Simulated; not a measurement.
# Te2CuNi, PBE: a self-consistent calculation at fixed positions

Program: an electronic-structure code (development build), plane waves with its own PAW datasets. The cell is a known structure type with other elements put in, then strained and with its atoms displaced. It was generated, and needn't be a real material.

## Input

Lengths are in Å, energies in eV and positions fractional. Keys for the starting density, mixing and convergence are left out.

```yaml
crystal:
  lattice:
    - [3.011184, 0.010279, 0.012063]
    - [0.013343, 3.831649, 0.051005]
    - [0.026582, 0.086583, 6.682933]
  atoms:
    - { symbol: Te, position: [0.489202, 0.511417, 0.739017] }
    - { symbol: Cu, position: [0.483069, 0.084701, 0.537145] }
    - { symbol: Ni, position: [0.037386, 0.542358, 0.498739] }
    - { symbol: Te, position: [0.983778, 0.969527, 0.24012] }
kpoints:
  mp_grid: { grid: [6, 5, 3], shift: [0.0, 0.0, 0.5] }
magnetization:
  spin_polarized: false
scf:
  occupations: { method: fermi_dirac }
  lower_state_search: "off"
hamiltonian:
  pseudopotentials: { kind: paw }
  xc: pbe
basis:
  ecutwfc: 420
```

## Result

- Free energy: -26422.0548 eV per cell, -6605.5137 eV per atom (its zero depends on the PAW datasets)
- Energy extrapolated to zero smearing: -26422.0200 eV per cell
- Valence electrons: 69
- k-points at the start of the run: 46
- Spin: not polarised

Electrons near each atom are the smooth valence density's integral over a sphere (radii in Å: Te 1.40, Cu 1.40, Ni 1.38). The spheres may overlap, only waves up to 11 Å⁻¹ are summed, and the values aren't ionic charges.

| Atom | Electrons |
|---|---|
| Te 1 | 14.83 |
| Cu 2 | 19.55 |
| Ni 3 | 18.77 |
| Te 4 | 14.27 |

Long-wave Fourier components of the smooth valence density, as its integral over the cell times exp(-iG·r), in electrons:

| h k l | d, Å | Re | Im |
|---|---|---|---|
| 0 0 1 | 6.681 | -34.4 | 4.00 |
| 0 1 0 | 3.831 | -0.98 | -1.23 |
| 0 1 1 | 3.361 | 5.41 | -13.3 |
| 0 0 2 | 3.341 | 7.73 | -9.35 |
| 0 1 -1 | 3.286 | -0.64 | 20.6 |
| 1 0 0 | 3.011 | -1.25 | -4.44 |
| 1 0 1 | 2.753 | 3.71 | -16.0 |
| 1 0 -1 | 2.737 | 0.12 | 25.1 |
| 0 1 2 | 2.551 | -4.53 | -10.1 |
| 0 1 -2 | 2.486 | 1.25 | 0.36 |
| 1 1 0 | 2.375 | -7.56 | 13.2 |
| 1 -1 0 | 2.360 | -7.44 | -7.65 |
| 1 1 1 | 2.254 | 21.9 | -12.7 |
| 1 0 2 | 2.245 | -0.36 | 1.63 |

This state isn't known to be the ground state.
